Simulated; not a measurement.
# O6B2Tl6S, PBE: a self-consistent calculation at fixed positions

Program: an electronic-structure code (development build), plane waves with its own PAW datasets. The cell is a crystal's, with a point defect. It was generated, and needn't be a real material.

## Input

Lengths are in Å, energies in eV and positions fractional. Keys for the starting density, mixing and convergence are left out.

```yaml
crystal:
  lattice:
    - [9.366695, 0.053673, -0.065636]
    - [-4.636865, 7.969203, 0.109748]
    - [-0.026714, 0.036155, 3.807177]
  atoms:
    - { symbol: O, position: [0.564106, 0.158285, 0.273599] }
    - { symbol: O, position: [0.409981, 0.573729, 0.774558] }
    - { symbol: O, position: [0.835135, 0.412776, 0.237878] }
    - { symbol: O, position: [0.426494, 0.829196, 0.743017] }
    - { symbol: O, position: [0.604717, 0.450431, 0.246479] }
    - { symbol: O, position: [0.151882, 0.595638, 0.743677] }
    - { symbol: B, position: [0.668738, 0.338989, 0.269465] }
    - { symbol: B, position: [0.328807, 0.671879, 0.719898] }
    - { symbol: Tl, position: [0.293545, 0.358871, 0.2351] }
    - { symbol: Tl, position: [0.949098, 0.296232, 0.758094] }
    - { symbol: Tl, position: [0.650492, 0.951858, 0.265556] }
    - { symbol: Tl, position: [0.689216, 0.646338, 0.757533] }
    - { symbol: Tl, position: [0.042294, 0.702484, 0.255822] }
    - { symbol: Tl, position: [0.360582, 0.065619, 0.746929] }
    - { symbol: S, position: [0.031225, 0.98448, 0.033068] }
kpoints:
  mp_grid: { grid: [3, 3, 5], shift: [0.5, 0.5, 0.5] }
magnetization:
  spin_polarized: false
scf:
  occupations: { method: fermi_dirac, width: 0.0478 }
  lower_state_search: "off"
hamiltonian:
  pseudopotentials: { kind: paw }
  xc: pbe
basis:
  ecutwfc: 420
```

## Result

- Free energy: -73284.3788 eV per cell, -4885.6253 eV per atom (its zero depends on the PAW datasets)
- Energy extrapolated to zero smearing: -73284.3436 eV per cell
- Valence electrons: 126
- k-points at the start of the run: 23
- Spin: not polarised

Electrons near each atom are the smooth valence density's integral over a sphere (radii in Å: O 0.95, B 1.15, Tl 1.40, S 1.32). The spheres may overlap, only waves up to 11 Å⁻¹ are summed, and the values aren't ionic charges.

| Atom | Electrons |
|---|---|
| O 1 | 5.73 |
| O 2 | 5.74 |
| O 3 | 5.80 |
| O 4 | 5.89 |
| O 5 | 5.75 |
| O 6 | 5.72 |
| B 7 | 4.92 |
| B 8 | 5.25 |
| Tl 9 | 11.18 |
| Tl 10 | 11.16 |
| Tl 11 | 11.18 |
| Tl 12 | 11.22 |
| Tl 13 | 11.15 |
| Tl 14 | 11.19 |
| S 15 | 5.02 |

Long-wave Fourier components of the smooth valence density, as its integral over the cell times exp(-iG·r), in electrons:

| h k l | d, Å | Re | Im |
|---|---|---|---|
| 1 0 0 | 8.123 | -10.4 | 0.02 |
| 1 -1 0 | 8.040 | -9.18 | -1.00 |
| 0 1 0 | 7.995 | -11.0 | 0.94 |
| 2 -1 0 | 4.683 | -8.55 | -2.35 |
| 1 1 0 | 4.656 | -9.45 | -0.85 |
| 1 -2 0 | 4.609 | -10.1 | -2.21 |
| 2 0 0 | 4.061 | 4.01 | -2.13 |
| 2 -2 0 | 4.020 | 0.13 | -0.69 |
| 0 2 0 | 3.997 | 3.08 | -2.30 |
| 0 0 1 | 3.806 | 3.37 | -0.64 |
| 1 -1 -1 | 3.470 | 18.6 | 0.70 |
| 0 1 1 | 3.463 | -11.3 | -0.84 |
| 1 0 -1 | 3.450 | -9.44 | 0.60 |
| 1 0 1 | 3.443 | 17.0 | -3.05 |

This state isn't known to be the ground state.
